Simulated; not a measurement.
# Pr2Ag4BrCl3, PBE: a self-consistent calculation at fixed positions

Program: an electronic-structure code (development build), plane waves with its own PAW datasets. The cell is a crystal's, with a point defect. It was generated, and needn't be a real material.

## Input

Lengths are in Å, energies in eV and positions fractional. Keys for the starting density, mixing and convergence are left out.

```yaml
crystal:
  lattice:
    - [-0.047744, 9.327602, 0.025045]
    - [4.716001, -0.023872, -0.084529]
    - [2.452649, 2.304174, -5.696721]
  atoms:
    - { symbol: Pr, position: [0.002777, 0.994513, 0.995168] }
    - { symbol: Pr, position: [0.495897, 0.004746, 0.99451] }
    - { symbol: Ag, position: [0.371776, 0.251449, 0.505067] }
    - { symbol: Ag, position: [0.876227, 0.247736, 0.500487] }
    - { symbol: Ag, position: [0.122982, 0.741436, 0.506848] }
    - { symbol: Ag, position: [0.624194, 0.757317, 0.49363] }
    - { symbol: Br, position: [0.19282, 0.373155, 0.237384] }
    - { symbol: Cl, position: [0.687048, 0.375404, 0.246515] }
    - { symbol: Cl, position: [0.309492, 0.615694, 0.76077] }
    - { symbol: Cl, position: [0.808651, 0.627731, 0.758896] }
kpoints:
  mp_grid: { grid: [2, 4, 3], shift: [0.5, 0.5, 0.0] }
magnetization:
  spin_polarized: false
scf:
  occupations: { method: fermi_dirac }
  lower_state_search: "off"
hamiltonian:
  pseudopotentials: { kind: paw }
  xc: pbe
basis:
  ecutwfc: 420
```

## Result

- Free energy: -50252.9973 eV per cell, -5025.2997 eV per atom (its zero depends on the PAW datasets)
- Energy extrapolated to zero smearing: -50252.3477 eV per cell
- Valence electrons: 130
- k-points at the start of the run: 12
- Spin: not polarised

Electrons near each atom are the smooth valence density's integral over a sphere (radii in Å: Pr 1.40, Ag 1.40, Br 1.40, Cl 1.28). The spheres may overlap, only waves up to 11 Å⁻¹ are summed, and the values aren't ionic charges.

| Atom | Electrons |
|---|---|
| Pr 1 | 10.32 |
| Pr 2 | 10.32 |
| Ag 3 | 17.96 |
| Ag 4 | 17.95 |
| Ag 5 | 17.97 |
| Ag 6 | 17.93 |
| Br 7 | 6.12 |
| Cl 8 | 6.19 |
| Cl 9 | 6.21 |
| Cl 10 | 6.18 |

Long-wave Fourier components of the smooth valence density, as its integral over the cell times exp(-iG·r), in electrons:

| h k l | d, Å | Re | Im |
|---|---|---|---|
| 1 0 0 | 8.639 | 0.15 | -0.66 |
| 1 0 1 | 5.851 | 1.23 | 0.35 |
| 0 0 1 | 5.658 | -46.3 | 1.61 |
| 0 1 1 | 4.409 | 2.58 | 0.16 |
| 2 0 0 | 4.320 | 2.21 | 0.36 |
| 2 0 1 | 4.304 | 1.57 | 0.31 |
| 0 1 0 | 4.295 | 2.35 | 0.17 |
| 1 1 1 | 4.142 | -0.59 | -0.94 |
| 1 -1 0 | 4.126 | -0.08 | 0.22 |
| 1 0 -1 | 4.080 | -1.94 | -1.31 |
| 1 -1 -1 | 3.742 | 0.12 | -1.85 |
| 1 1 0 | 3.617 | -0.72 | 1.25 |
| 2 -1 0 | 3.332 | -26.0 | -0.62 |
| 2 1 1 | 3.299 | -26.0 | 0.27 |

This state isn't known to be the ground state.
